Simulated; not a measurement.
# SbSe4Na3, a composed functional: a self-consistent calculation at fixed positions

Program: an electronic-structure code (development build), plane waves with its own PAW datasets. The cell matches entry 7222865 of the Crystallography Open Database, at 0.993 times its volume per atom.

## Input

Lengths are in Å, energies in eV and positions fractional. Keys for the starting density, mixing and convergence are left out.

```yaml
crystal:
  lattice:
    - [-3.741695, 3.741695, 3.741695]
    - [3.741695, -3.741695, 3.741695]
    - [3.741695, 3.741695, -3.741695]
  atoms:
    - { symbol: Sb, position: [0.0, 0.0, 0.0] }
    - { symbol: Se, position: [0.3804, 0.3804, 0.3804] }
    - { symbol: Se, position: [0.6196, 0.0, 0.0] }
    - { symbol: Se, position: [0.0, 0.0, 0.6196] }
    - { symbol: Se, position: [0.0, 0.6196, 0.0] }
    - { symbol: Na, position: [0.0, 0.5, 0.5] }
    - { symbol: Na, position: [0.5, 0.0, 0.5] }
    - { symbol: Na, position: [0.5, 0.5, 0.0] }
kpoints:
  mp_grid: { grid: [2, 2, 2], shift: [0, 0, 0] }
magnetization:
  spin_polarized: false
scf:
  occupations: { method: fermi_dirac, width: 0.0437 }
hamiltonian:
  pseudopotentials: { kind: paw }
  xc:
    exchange: pbe
    correlation: pbe
    exx: { coeff: 0.372, omega: 0.177 }
basis:
  ecutwfc: 420
```

## Result

The hybrid ran on the mesh above. Its free energy and density were then corrected to a 4×4×4 mesh, by adding the change that a PBE run showed between the two meshes.

- Free energy: -32842.5789 eV per cell, -4105.3224 eV per atom (its zero depends on the PAW datasets)
- Valence electrons: 106
- k-points at the start of the run: 3
- Spin: not polarised

Electrons near each atom are the smooth valence density's integral over a sphere (radii in Å: Sb 1.40, Se 1.40, Na 1.40). The spheres may overlap, only waves up to 11 Å⁻¹ are summed, and the values aren't ionic charges.

| Atom | Electrons |
|---|---|
| Sb 1 | 13.21 |
| Se 2 | 15.05 |
| Se 3 | 15.05 |
| Se 4 | 15.05 |
| Se 5 | 15.05 |
| Na 6 | 8.20 |
| Na 7 | 8.20 |
| Na 8 | 8.20 |

Long-wave Fourier components of the smooth valence density, as its integral over the cell times exp(-iG·r), in electrons:

| h k l | d, Å | Re | Im |
|---|---|---|---|
| 1 0 -1 | 5.292 | 11.8 | 0.00 |
| 1 -1 0 | 5.292 | 11.8 | 0.00 |
| 0 0 1 | 5.292 | 11.8 | 0.00 |
| 0 1 0 | 5.292 | 11.8 | 0.00 |
| 0 1 -1 | 5.292 | 11.8 | 0.00 |
| 1 0 0 | 5.292 | 11.8 | 0.00 |
| 1 -1 -1 | 3.742 | -4.34 | 0.00 |
| 1 1 -1 | 3.742 | -4.34 | 0.00 |
| 1 -1 1 | 3.742 | -4.34 | 0.00 |
| 1 0 -2 | 3.055 | -2.18 | 26.3 |
| 1 -2 0 | 3.055 | -2.18 | 26.3 |
| 2 -1 0 | 3.055 | -2.18 | -26.3 |
| 2 -1 -1 | 3.055 | -2.18 | -26.3 |
| 0 1 1 | 3.055 | -2.18 | 26.3 |

This state isn't known to be the ground state.
